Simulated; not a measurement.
# Ir4Se8, r2SCAN: a self-consistent calculation at fixed positions

Program: an electronic-structure code (development build), plane waves with its own PAW datasets. The cell is a known structure type with other elements put in, at an estimated volume. It was generated, and needn't be a real material.

## Input

Lengths are in Å, energies in eV and positions fractional. Keys for the starting density, mixing and convergence are left out.

```yaml
crystal:
  lattice:
    - [5.938847, 0.0, 0.0]
    - [0.0, 5.938847, 0.0]
    - [0.0, 0.0, 5.938847]
  atoms:
    - { symbol: Ir, position: [0.0, 0.0, 0.0] }
    - { symbol: Ir, position: [0.5, 0.0, 0.5] }
    - { symbol: Ir, position: [0.5, 0.5, 0.0] }
    - { symbol: Ir, position: [0.0, 0.5, 0.5] }
    - { symbol: Se, position: [0.38065, 0.38065, 0.38065] }
    - { symbol: Se, position: [0.11935, 0.61935, 0.88065] }
    - { symbol: Se, position: [0.88065, 0.11935, 0.61935] }
    - { symbol: Se, position: [0.61935, 0.88065, 0.11935] }
    - { symbol: Se, position: [0.61935, 0.61935, 0.61935] }
    - { symbol: Se, position: [0.88065, 0.38065, 0.11935] }
    - { symbol: Se, position: [0.11935, 0.88065, 0.38065] }
    - { symbol: Se, position: [0.38065, 0.11935, 0.88065] }
kpoints:
  mp_grid: { grid: [3, 3, 3], shift: [0.5, 0.5, 0.5] }
magnetization:
  spin_polarized: false
scf:
  occupations: { method: gaussian, width: 0.0359 }
  lower_state_search: "off"
hamiltonian:
  pseudopotentials: { kind: paw }
  xc: r2scan
basis:
  ecutwfc: 500
```

## Result

- Free energy: -91622.5014 eV per cell, -7635.2084 eV per atom (its zero depends on the PAW datasets)
- Energy extrapolated to zero smearing: -91622.4990 eV per cell
- Valence electrons: 196
- k-points at the start of the run: 4
- Spin: not polarised

Electrons near each atom are the smooth valence density's integral over a sphere (radii in Å: Ir 1.40, Se 1.40). The spheres may overlap, only waves up to 11 Å⁻¹ are summed, and the values aren't ionic charges.

| Atom | Electrons |
|---|---|
| Ir 1 | 16.29 |
| Ir 2 | 16.29 |
| Ir 3 | 16.29 |
| Ir 4 | 16.29 |
| Se 5 | 15.30 |
| Se 6 | 15.30 |
| Se 7 | 15.30 |
| Se 8 | 15.30 |
| Se 9 | 15.30 |
| Se 10 | 15.30 |
| Se 11 | 15.30 |
| Se 12 | 15.30 |

Long-wave Fourier components of the smooth valence density, as its integral over the cell times exp(-iG·r), in electrons:

| h k l | d, Å | Re | Im |
|---|---|---|---|
| 1 1 1 | 3.429 | 8.20 | 0.00 |
| 1 1 -1 | 3.429 | 8.20 | 0.00 |
| 1 -1 1 | 3.429 | 8.20 | 0.00 |
| 1 -1 -1 | 3.429 | 8.20 | 0.00 |
| 0 0 2 | 2.969 | 45.6 | 0.00 |
| 0 2 0 | 2.969 | 45.6 | 0.00 |
| 2 0 0 | 2.969 | 45.6 | 0.00 |
| 0 2 1 | 2.656 | 54.1 | 0.00 |
| 0 2 -1 | 2.656 | -54.1 | 0.00 |
| 1 0 2 | 2.656 | 54.1 | 0.00 |
| 1 0 -2 | 2.656 | -54.1 | 0.00 |
| 2 1 0 | 2.656 | 54.1 | 0.00 |
| 2 -1 0 | 2.656 | -54.1 | 0.00 |
| 1 1 2 | 2.425 | -37.0 | 0.00 |

This state isn't known to be the ground state.
